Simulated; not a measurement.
# S6Ga4, PBE: a self-consistent calculation at fixed positions

Program: an electronic-structure code (development build), plane waves with its own PAW datasets. The cell is a known structure type with other elements put in, at an estimated volume. It was generated, and needn't be a real material.

## Input

Lengths are in Å, energies in eV and positions fractional. Keys for the starting density, mixing and convergence are left out.

```yaml
crystal:
  lattice:
    - [0.0, 6.494629, 0.0]
    - [5.635756, -3.247315, 0.0]
    - [3.648785, 0.0, -6.048671]
  atoms:
    - { symbol: S, position: [0.75, 0.3334, 0.0] }
    - { symbol: S, position: [0.5834, 0.3334, 0.5] }
    - { symbol: S, position: [0.0833, 0.0, 0.0] }
    - { symbol: S, position: [0.9167, 0.0, 0.5] }
    - { symbol: S, position: [0.4166, 0.6666, 0.0] }
    - { symbol: S, position: [0.25, 0.6666, 0.5] }
    - { symbol: Ga, position: [0.4583, 0.0832, 0.875] }
    - { symbol: Ga, position: [0.6249, 0.0832, 0.375] }
    - { symbol: Ga, position: [0.125, 0.4166, 0.875] }
    - { symbol: Ga, position: [0.2916, 0.4166, 0.375] }
kpoints:
  mp_grid: { grid: [4, 4, 3], shift: [0.0, 0.0, 0.0] }
magnetization:
  spin_polarized: false
scf:
  occupations: { method: gaussian, width: 0.2511 }
  lower_state_search: "off"
hamiltonian:
  pseudopotentials: { kind: paw }
  xc: pbe
basis:
  ecutwfc: 420
```

## Result

- Free energy: -20550.6927 eV per cell, -2055.0693 eV per atom (its zero depends on the PAW datasets)
- Energy extrapolated to zero smearing: -20550.6927 eV per cell
- Valence electrons: 88
- k-points at the start of the run: 17
- Spin: not polarised

Electrons near each atom are the smooth valence density's integral over a sphere (radii in Å: S 1.32, Ga 1.40). The spheres may overlap, only waves up to 11 Å⁻¹ are summed, and the values aren't ionic charges.

| Atom | Electrons |
|---|---|
| S 1 | 5.44 |
| S 2 | 5.44 |
| S 3 | 5.30 |
| S 4 | 5.30 |
| S 5 | 5.44 |
| S 6 | 5.44 |
| Ga 7 | 12.36 |
| Ga 8 | 12.36 |
| Ga 9 | 12.35 |
| Ga 10 | 12.35 |

Long-wave Fourier components of the smooth valence density, as its integral over the cell times exp(-iG·r), in electrons:

| h k l | d, Å | Re | Im |
|---|---|---|---|
| 1 -1 0 | 5.388 | -13.4 | 13.7 |
| 1 0 0 | 5.388 | -13.4 | -13.7 |
| 0 1 0 | 4.826 | 0.30 | -21.7 |
| 1 0 1 | 4.763 | 10.8 | -0.17 |
| 1 -1 -1 | 4.763 | -10.8 | -0.17 |
| 1 -1 1 | 3.547 | 0.02 | -9.72 |
| 1 0 -1 | 3.547 | -0.02 | -9.72 |
| 0 1 2 | 3.503 | 19.3 | -0.01 |
| 1 -2 -1 | 3.252 | 0.00 | -27.9 |
| 1 1 1 | 3.252 | 0.00 | -27.9 |
| 2 -1 0 | 3.247 | 27.8 | 0.00 |
| 1 0 2 | 3.038 | 10.9 | -11.0 |
| 1 -1 -2 | 3.038 | 10.9 | 11.0 |
| 0 0 2 | 3.024 | 16.1 | 36.4 |

This state isn't known to be the ground state.
